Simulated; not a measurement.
# Sr2NO3Al, a composed functional: a self-consistent calculation at fixed positions

Program: an electronic-structure code (development build), plane waves with its own PAW datasets. The cell is a known structure type with other elements put in, then strained and with its atoms displaced. It was generated, and needn't be a real material.

## Input

Lengths are in Å, energies in eV and positions fractional. Keys for the starting density, mixing and convergence are left out.

```yaml
crystal:
  lattice:
    - [-0.10291, 3.728383, -0.034719]
    - [3.915467, -0.10291, -0.136748]
    - [2.13754, 1.871451, -6.319106]
  atoms:
    - { symbol: Sr, position: [0.658486, 0.731582, 0.682434] }
    - { symbol: "N", position: [0.156532, 0.131841, 0.671452] }
    - { symbol: O, position: [0.511541, 0.990622, 0.990196] }
    - { symbol: O, position: [0.006412, 0.486999, 0.96654] }
    - { symbol: Al, position: [0.926806, 0.981204, 0.029908] }
    - { symbol: O, position: [0.856138, 0.879648, 0.332765] }
    - { symbol: Sr, position: [0.353491, 0.361134, 0.275955] }
kpoints:
  mp_grid: { grid: [5, 5, 3], shift: [0.5, 0.5, 0.5] }
magnetization:
  spin_polarized: false
scf:
  occupations: { method: fermi_dirac }
  lower_state_search: "off"
hamiltonian:
  pseudopotentials: { kind: paw }
  xc: { exchange: r2scan, correlation: pbe }
basis:
  ecutwfc: 500
```

## Result

- Free energy: -9745.4999 eV per cell, -1392.2143 eV per atom (its zero depends on the PAW datasets)
- Energy extrapolated to zero smearing: -9745.3885 eV per cell
- Valence electrons: 46
- k-points at the start of the run: 38
- Spin: not polarised

Electrons near each atom are the smooth valence density's integral over a sphere (radii in Å: Sr 1.40, N 1.02, O 0.95, Al 1.40). The spheres may overlap, only waves up to 11 Å⁻¹ are summed, and the values aren't ionic charges.

| Atom | Electrons |
|---|---|
| Sr 1 | 8.30 |
| N 2 | 4.60 |
| O 3 | 5.85 |
| O 4 | 5.73 |
| Al 5 | 3.85 |
| O 6 | 5.76 |
| Sr 7 | 8.18 |

Long-wave Fourier components of the smooth valence density, as its integral over the cell times exp(-iG·r), in electrons:

| h k l | d, Å | Re | Im |
|---|---|---|---|
| 0 0 1 | 6.220 | 3.61 | -0.24 |
| 0 1 1 | 3.804 | -5.37 | -0.77 |
| 0 1 0 | 3.649 | 2.92 | 1.90 |
| 1 0 1 | 3.589 | -2.62 | -0.79 |
| 1 0 0 | 3.546 | -0.56 | 1.54 |
| 0 0 2 | 3.110 | -2.76 | 1.29 |
| 0 1 2 | 2.951 | 0.89 | -0.99 |
| 1 0 2 | 2.801 | 0.21 | 3.82 |
| 1 -1 0 | 2.771 | 7.21 | 3.51 |
| 0 1 -1 | 2.744 | 0.62 | -2.29 |
| 1 0 -1 | 2.741 | 0.47 | -1.25 |
| 1 1 1 | 2.623 | 6.22 | -3.59 |
| 1 -1 -1 | 2.566 | -12.7 | 3.09 |
| 1 -1 1 | 2.499 | -13.5 | -2.26 |

This state isn't known to be the ground state.
